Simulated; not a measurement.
# Ba4B24, r2SCAN: a self-consistent calculation at fixed positions

Program: an electronic-structure code (development build), plane waves with its own PAW datasets. The cell is strained, with displaced atoms. It was generated, and needn't be a real material.

## Input

Lengths are in Å, energies in eV and positions fractional. Keys for the starting density, mixing and convergence are left out.

```yaml
crystal:
  lattice:
    - [4.230048, 0.097575, -4.198449]
    - [0.203813, 8.533711, 0.008663]
    - [4.240864, 0.106238, 4.209265]
  atoms:
    - { symbol: Ba, position: [0.99464, 0.994254, 0.999875] }
    - { symbol: Ba, position: [0.007905, 0.495071, 0.001206] }
    - { symbol: Ba, position: [0.494505, 0.008118, 0.499361] }
    - { symbol: Ba, position: [0.500648, 0.502569, 0.509496] }
    - { symbol: B, position: [0.351299, 0.246946, 0.84872] }
    - { symbol: B, position: [0.355878, 0.756264, 0.850985] }
    - { symbol: B, position: [0.847994, 0.251115, 0.349857] }
    - { symbol: B, position: [0.846079, 0.745887, 0.345312] }
    - { symbol: B, position: [0.996117, 0.103069, 0.493436] }
    - { symbol: B, position: [0.006562, 0.602148, 0.512287] }
    - { symbol: B, position: [0.490736, 0.104888, 0.003222] }
    - { symbol: B, position: [0.508539, 0.598563, 0.993005] }
    - { symbol: B, position: [0.149732, 0.254256, 0.648149] }
    - { symbol: B, position: [0.143857, 0.748927, 0.639981] }
    - { symbol: B, position: [0.647198, 0.248496, 0.154744] }
    - { symbol: B, position: [0.648399, 0.746612, 0.151506] }
    - { symbol: B, position: [0.020468, 0.392165, 0.493855] }
    - { symbol: B, position: [0.995856, 0.893314, 0.496742] }
    - { symbol: B, position: [0.507471, 0.397456, 0.99234] }
    - { symbol: B, position: [0.514849, 0.888201, 0.004928] }
    - { symbol: B, position: [0.148447, 0.252393, 0.353296] }
    - { symbol: B, position: [0.143698, 0.747863, 0.351398] }
    - { symbol: B, position: [0.644708, 0.249234, 0.858889] }
    - { symbol: B, position: [0.643683, 0.756019, 0.850317] }
    - { symbol: B, position: [0.366818, 0.250715, 0.154137] }
    - { symbol: B, position: [0.346786, 0.757361, 0.14333] }
    - { symbol: B, position: [0.850214, 0.251969, 0.649433] }
    - { symbol: B, position: [0.851177, 0.75489, 0.64553] }
kpoints:
  mp_grid: { grid: [3, 2, 3], shift: [0.0, 0.0, 0.0] }
magnetization:
  spin_polarized: false
scf:
  occupations: { method: fermi_dirac }
  lower_state_search: "off"
hamiltonian:
  pseudopotentials: { kind: paw }
  xc: r2scan
basis:
  ecutwfc: 500
```

## Result

- Free energy: -27627.6035 eV per cell, -986.7001 eV per atom (its zero depends on the PAW datasets)
- Energy extrapolated to zero smearing: -27627.5807 eV per cell
- Valence electrons: 112
- k-points at the start of the run: 10
- Spin: not polarised

Electrons near each atom are the smooth valence density's integral over a sphere (radii in Å: Ba 1.40, B 1.15). The spheres may overlap, only waves up to 11 Å⁻¹ are summed, and the values aren't ionic charges.

| Atom | Electrons |
|---|---|
| Ba 1 | 7.45 |
| Ba 2 | 7.45 |
| Ba 3 | 7.46 |
| Ba 4 | 7.46 |
| B 5 | 3.49 |
| B 6 | 3.47 |
| B 7 | 3.49 |
| B 8 | 3.46 |
| B 9 | 3.38 |
| B 10 | 3.44 |
| B 11 | 3.47 |
| B 12 | 3.36 |
| B 13 | 3.55 |
| B 14 | 3.59 |
| B 15 | 3.58 |
| B 16 | 3.57 |
| B 17 | 3.57 |
| B 18 | 3.52 |
| B 19 | 3.50 |
| B 20 | 3.65 |
| B 21 | 3.58 |
| B 22 | 3.55 |
| B 23 | 3.57 |
| B 24 | 3.61 |
| B 25 | 3.57 |
| B 26 | 3.46 |
| B 27 | 3.39 |
| B 28 | 3.53 |

Long-wave Fourier components of the smooth valence density, as its integral over the cell times exp(-iG·r), in electrons:

| h k l | d, Å | Re | Im |
|---|---|---|---|
| 0 1 0 | 8.526 | -0.02 | -0.24 |
| 0 0 1 | 5.972 | -0.13 | 0.13 |
| 1 0 0 | 5.957 | -0.34 | -0.07 |
| 0 1 1 | 4.975 | -0.05 | -0.24 |
| 1 1 0 | 4.959 | -0.46 | 1.03 |
| 0 1 -1 | 4.813 | 0.32 | 0.90 |
| 1 -1 0 | 4.811 | 0.24 | 0.00 |
| 0 2 0 | 4.263 | -6.80 | 0.65 |
| 1 0 1 | 4.232 | -6.00 | 0.25 |
| 1 0 -1 | 4.204 | -6.46 | 1.16 |
| 1 1 1 | 3.865 | 0.25 | 0.13 |
| 1 -1 -1 | 3.773 | 0.22 | -0.25 |
| 1 1 -1 | 3.768 | 0.10 | -0.40 |
| 1 -1 1 | 3.720 | -0.37 | 0.77 |

This state isn't known to be the ground state.
